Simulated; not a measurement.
# F3RbCa, r2SCAN: a self-consistent calculation at fixed positions

Program: an electronic-structure code (development build), plane waves with its own PAW datasets. The cell is disordered. It was generated, and needn't be a real material.

## Input

Lengths are in Å, energies in eV and positions fractional. Keys for the starting density, mixing and convergence are left out.

```yaml
crystal:
  lattice:
    - [4.28169, -0.136085, -0.362237]
    - [0.768777, 4.79516, -0.102007]
    - [-0.294277, 0.245276, 4.782475]
  atoms:
    - { symbol: F, position: [0.505308, 0.473053, 0.682251] }
    - { symbol: F, position: [0.629088, 0.970577, 0.768673] }
    - { symbol: F, position: [0.785279, 0.392744, 0.975802] }
    - { symbol: Rb, position: [0.273796, 0.688359, 0.14683] }
    - { symbol: Ca, position: [0.059223, 0.198053, 0.60217] }
kpoints:
  mp_grid: { grid: [4, 4, 4], shift: [0.5, 0.0, 0.0] }
magnetization:
  spin_polarized: false
scf:
  occupations: { method: gaussian, width: 0.0172 }
  lower_state_search: "off"
hamiltonian:
  pseudopotentials: { kind: paw }
  xc: r2scan
basis:
  ecutwfc: 500
```

## Result

- Free energy: -7531.9620 eV per cell, -1506.3924 eV per atom (its zero depends on the PAW datasets)
- Energy extrapolated to zero smearing: -7531.9620 eV per cell
- Valence electrons: 40
- k-points at the start of the run: 32
- Spin: not polarised

Electrons near each atom are the smooth valence density's integral over a sphere (radii in Å: F 0.96, Rb 1.40, Ca 1.40). The spheres may overlap, only waves up to 11 Å⁻¹ are summed, and the values aren't ionic charges.

| Atom | Electrons |
|---|---|
| F 1 | 6.75 |
| F 2 | 6.69 |
| F 3 | 6.73 |
| Rb 4 | 7.49 |
| Ca 5 | 8.26 |

Long-wave Fourier components of the smooth valence density, as the integral over the cell of the density times exp(-iG·r), in electrons:

| h k l | d, Å | Re | Im |
|---|---|---|---|
| 0 1 0 | 4.814 | -5.21 | -5.12 |
| 0 0 1 | 4.742 | 2.47 | 12.9 |
| 1 0 0 | 4.215 | -3.82 | 2.79 |
| 0 1 1 | 3.447 | 3.37 | 6.86 |
| 1 0 -1 | 3.416 | 6.21 | 10.4 |
| 1 1 0 | 3.402 | 8.00 | -5.98 |
| 0 1 -1 | 3.314 | -11.2 | 1.67 |
| 1 -1 0 | 2.981 | -1.99 | 6.67 |
| 1 0 1 | 2.938 | -8.13 | -0.14 |
| 1 1 -1 | 2.896 | 1.28 | 2.56 |
| 1 -1 -1 | 2.687 | -7.15 | -10.0 |
| 1 1 1 | 2.650 | 2.40 | -2.13 |
| 0 2 0 | 2.407 | 4.21 | 3.15 |
| 1 -1 1 | 2.387 | -13.5 | 0.90 |

This state isn't known to be the ground state.
